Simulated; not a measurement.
# Ca2Tb2F12, r2SCAN: a self-consistent calculation at fixed positions

Program: an electronic-structure code (development build), plane waves with its own PAW datasets. The cell is strained, with displaced atoms. It was generated, and needn't be a real material.

## Input

Lengths are in Å, energies in eV and positions fractional. Keys for the starting density, mixing and convergence are left out.

```yaml
crystal:
  lattice:
    - [5.374631, 0.107241, -0.03813]
    - [0.107241, 5.470659, 0.159523]
    - [-0.055792, 0.233415, 7.947175]
  atoms:
    - { symbol: Ca, position: [0.002778, 0.991576, 0.490301] }
    - { symbol: Ca, position: [0.975696, 0.014232, 0.001279] }
    - { symbol: Tb, position: [0.491828, 0.503426, 0.765863] }
    - { symbol: Tb, position: [0.506007, 0.499653, 0.244372] }
    - { symbol: F, position: [0.196351, 0.247387, 0.31404] }
    - { symbol: F, position: [0.718938, 0.204769, 0.821046] }
    - { symbol: F, position: [0.783367, 0.735808, 0.321939] }
    - { symbol: F, position: [0.255697, 0.796343, 0.808523] }
    - { symbol: F, position: [0.790819, 0.743493, 0.676426] }
    - { symbol: F, position: [0.241344, 0.80279, 0.18462] }
    - { symbol: F, position: [0.20338, 0.262311, 0.654348] }
    - { symbol: F, position: [0.739977, 0.215977, 0.182083] }
    - { symbol: F, position: [0.34297, 0.683104, 0.50217] }
    - { symbol: F, position: [0.326295, 0.333791, 0.989487] }
    - { symbol: F, position: [0.66338, 0.322271, 0.494568] }
    - { symbol: F, position: [0.671887, 0.658391, 0.002171] }
kpoints:
  mp_grid: { grid: [4, 4, 3], shift: [0.0, 0.0, 0.0] }
magnetization:
  spin_polarized: false
scf:
  occupations: { method: cold, width: 0.1361 }
hamiltonian:
  pseudopotentials: { kind: paw }
  xc: r2scan
basis:
  ecutwfc: 500
```

## Result

- Free energy: -33285.7292 eV per cell, -2080.3581 eV per atom (its zero depends on the PAW datasets)
- Energy extrapolated to zero smearing: -33285.7516 eV per cell
- Valence electrons: 142
- k-points at the start of the run: 26
- Spin: not polarised

Electrons near each atom are the smooth valence density's integral over a sphere (radii in Å: Ca 1.40, Tb 1.40, F 0.96). The spheres may overlap, only waves up to 11 Å⁻¹ are summed, and the values aren't ionic charges.

| Atom | Electrons |
|---|---|
| Ca 1 | 8.40 |
| Ca 2 | 8.40 |
| Tb 3 | 16.88 |
| Tb 4 | 16.80 |
| F 5 | 6.69 |
| F 6 | 6.77 |
| F 7 | 6.71 |
| F 8 | 6.72 |
| F 9 | 6.70 |
| F 10 | 6.73 |
| F 11 | 6.66 |
| F 12 | 6.76 |
| F 13 | 6.68 |
| F 14 | 6.73 |
| F 15 | 6.68 |
| F 16 | 6.73 |

Long-wave Fourier components of the smooth valence density, as its integral over the cell times exp(-iG·r), in electrons:

| h k l | d, Å | Re | Im |
|---|---|---|---|
| 0 0 1 | 7.936 | 0.59 | -1.11 |
| 0 1 0 | 5.460 | -21.9 | -0.26 |
| 1 0 0 | 5.371 | -23.0 | 1.11 |
| 0 1 1 | 4.628 | -0.92 | -1.99 |
| 1 0 -1 | 4.481 | -6.80 | 3.82 |
| 1 0 1 | 4.416 | -3.19 | -0.15 |
| 0 1 -1 | 4.380 | 1.33 | -0.78 |
| 0 0 2 | 3.968 | -19.5 | 1.68 |
| 1 1 0 | 3.908 | 45.3 | -0.61 |
| 1 -1 0 | 3.754 | 44.1 | -0.53 |
| 1 1 1 | 3.550 | 0.30 | 0.83 |
| 1 1 -1 | 3.464 | 6.74 | 2.37 |
| 1 -1 -1 | 3.464 | 2.23 | 1.57 |
| 1 -1 1 | 3.328 | -1.94 | -0.55 |

This state isn't known to be the ground state.
